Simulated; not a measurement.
# LaIr3In, a composed functional: a self-consistent calculation at fixed positions

Program: an electronic-structure code (development build), plane waves with its own PAW datasets. The cell is a crystal's, with a point defect. It was generated, and needn't be a real material.

## Input

Lengths are in Å, energies in eV and positions fractional. Keys for the starting density, mixing and convergence are left out.

```yaml
crystal:
  lattice:
    - [4.468863, -0.020371, 0.022384]
    - [-0.020371, 4.664472, -0.097431]
    - [0.022384, -0.097431, 4.42465]
  atoms:
    - { symbol: La, position: [0.993329, 0.999637, 6.0e-05] }
    - { symbol: Ir, position: [0.000962, 0.493491, 0.496689] }
    - { symbol: Ir, position: [0.503467, 0.995393, 0.498086] }
    - { symbol: Ir, position: [0.503485, 0.504945, 0.007284] }
    - { symbol: In, position: [0.499344, 0.501289, 0.500174] }
kpoints:
  mp_grid: { grid: [4, 4, 4], shift: [0.5, 0.5, 0.0] }
magnetization:
  spin_polarized: false
scf:
  occupations: { method: fermi_dirac, width: 0.0398 }
  lower_state_search: "off"
hamiltonian:
  pseudopotentials: { kind: paw }
  xc: { exchange: r2scan, correlation: pbesol }
basis:
  ecutwfc: 500
```

## Result

- Free energy: -47774.8694 eV per cell, -9554.9739 eV per atom (its zero depends on the PAW datasets)
- Energy extrapolated to zero smearing: -47774.8577 eV per cell
- Valence electrons: 75
- k-points at the start of the run: 32
- Spin: not polarised

Electrons near each atom are the smooth valence density's integral over a sphere (radii in Å: La 1.40, Ir 1.40, In 1.40). The spheres may overlap, only waves up to 11 Å⁻¹ are summed, and the values aren't ionic charges.

| Atom | Electrons |
|---|---|
| La 1 | 8.21 |
| Ir 2 | 16.38 |
| Ir 3 | 16.23 |
| Ir 4 | 16.44 |
| In 5 | 13.59 |

Long-wave Fourier components of the smooth valence density, as its integral over the cell times exp(-iG·r), in electrons:

| h k l | d, Å | Re | Im |
|---|---|---|---|
| 0 1 0 | 4.661 | -16.7 | 0.36 |
| 1 0 0 | 4.469 | -16.5 | 0.74 |
| 0 0 1 | 4.421 | -16.4 | -1.04 |
| 0 1 -1 | 3.279 | 1.82 | -0.17 |
| 1 -1 0 | 3.240 | 1.78 | 1.44 |
| 1 1 0 | 3.212 | 1.71 | -0.85 |
| 1 0 1 | 3.159 | 1.65 | 0.67 |
| 0 1 1 | 3.141 | 1.63 | 0.96 |
| 1 0 -1 | 3.128 | 1.58 | -0.10 |
| 1 -1 1 | 2.660 | 22.8 | -0.85 |
| 1 1 -1 | 2.627 | 22.4 | 0.18 |
| 1 1 1 | 2.571 | 21.7 | -0.05 |
| 1 -1 -1 | 2.568 | 21.6 | -0.61 |
| 0 2 0 | 2.330 | 30.2 | 0.50 |

This state isn't known to be the ground state.
